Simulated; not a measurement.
# Mn2P2, r2SCAN: a self-consistent calculation at fixed positions

Program: an electronic-structure code (development build), plane waves with its own PAW datasets. The cell is a known structure type with other elements put in, at an estimated volume. It was generated, and needn't be a real material.

## Input

Lengths are in Å, energies in eV and positions fractional. Keys for the starting density, mixing and convergence are left out.

```yaml
crystal:
  lattice:
    - [4.95625048, 2.47812524, 2.47812524]
    - [2.47812524, 4.95625048, 2.47812524]
    - [2.47812524, 2.47812524, 4.95625048]
  atoms:
    - { symbol: Mn, position: [0.0, 0.0, 0.0], spin: 4.0 }
    - { symbol: Mn, position: [0.5, 0.5, 0.5], spin: 4.0 }
    - { symbol: P, position: [0.25, 0.25, 0.25] }
    - { symbol: P, position: [0.75, 0.75, 0.75] }
kpoints:
  mp_grid: { grid: [6, 6, 6], shift: [0.5, 0.5, 0.5] }
magnetization:
  spin_polarized: true
scf:
  occupations: { method: fermi_dirac, width: 0.0439 }
hamiltonian:
  pseudopotentials: { kind: paw }
  xc: r2scan
basis:
  ecutwfc: 500
```

## Result

- Free energy: -9328.1590 eV per cell, -2332.0398 eV per atom (its zero depends on the PAW datasets)
- Energy extrapolated to zero smearing: -9328.1549 eV per cell
- Valence electrons: 40
- k-points at the start of the run: 28
- Spin: collinear
- Total spin moment of the cell: about 7.7 μB

Electrons near each atom are the smooth valence density's integral over a sphere (radii in Å: Mn 1.40, P 1.39). The spheres may overlap, only waves up to 11 Å⁻¹ are summed, and the values aren't ionic charges. The spin moments are the program's own, from other spheres that don't overlap.

| Atom | Electrons | Spin moment, μB |
|---|---|---|
| Mn 1 | 14.39 | 3.72 |
| Mn 2 | 14.39 | 3.72 |
| P 3 | 4.75 | -0.10 |
| P 4 | 4.75 | -0.10 |

Long-wave Fourier components of the smooth valence density, as the integral over the cell of the density times exp(-iG·r), in electrons:

| h k l | d, Å | Re | Im |
|---|---|---|---|
| 1 0 1 | 2.861 | 16.8 | 0.00 |
| 0 1 1 | 2.861 | 16.8 | 0.00 |
| 1 1 0 | 2.861 | 16.8 | 0.00 |
| 2 2 2 | 2.861 | 16.8 | 0.00 |
| 1 1 2 | 2.478 | 20.2 | 0.00 |
| 1 2 1 | 2.478 | 20.2 | 0.00 |
| 2 1 1 | 2.478 | 20.2 | 0.00 |
| 0 1 -1 | 1.752 | 13.0 | 0.00 |
| 1 0 -1 | 1.752 | 13.0 | 0.00 |
| 1 -1 0 | 1.752 | 13.0 | 0.00 |
| 2 3 3 | 1.752 | 13.0 | 0.00 |
| 3 2 3 | 1.752 | 13.0 | 0.00 |
| 3 3 2 | 1.752 | 13.0 | 0.00 |
| 1 3 2 | 1.494 | 10.9 | 0.00 |

This state isn't known to be the ground state.
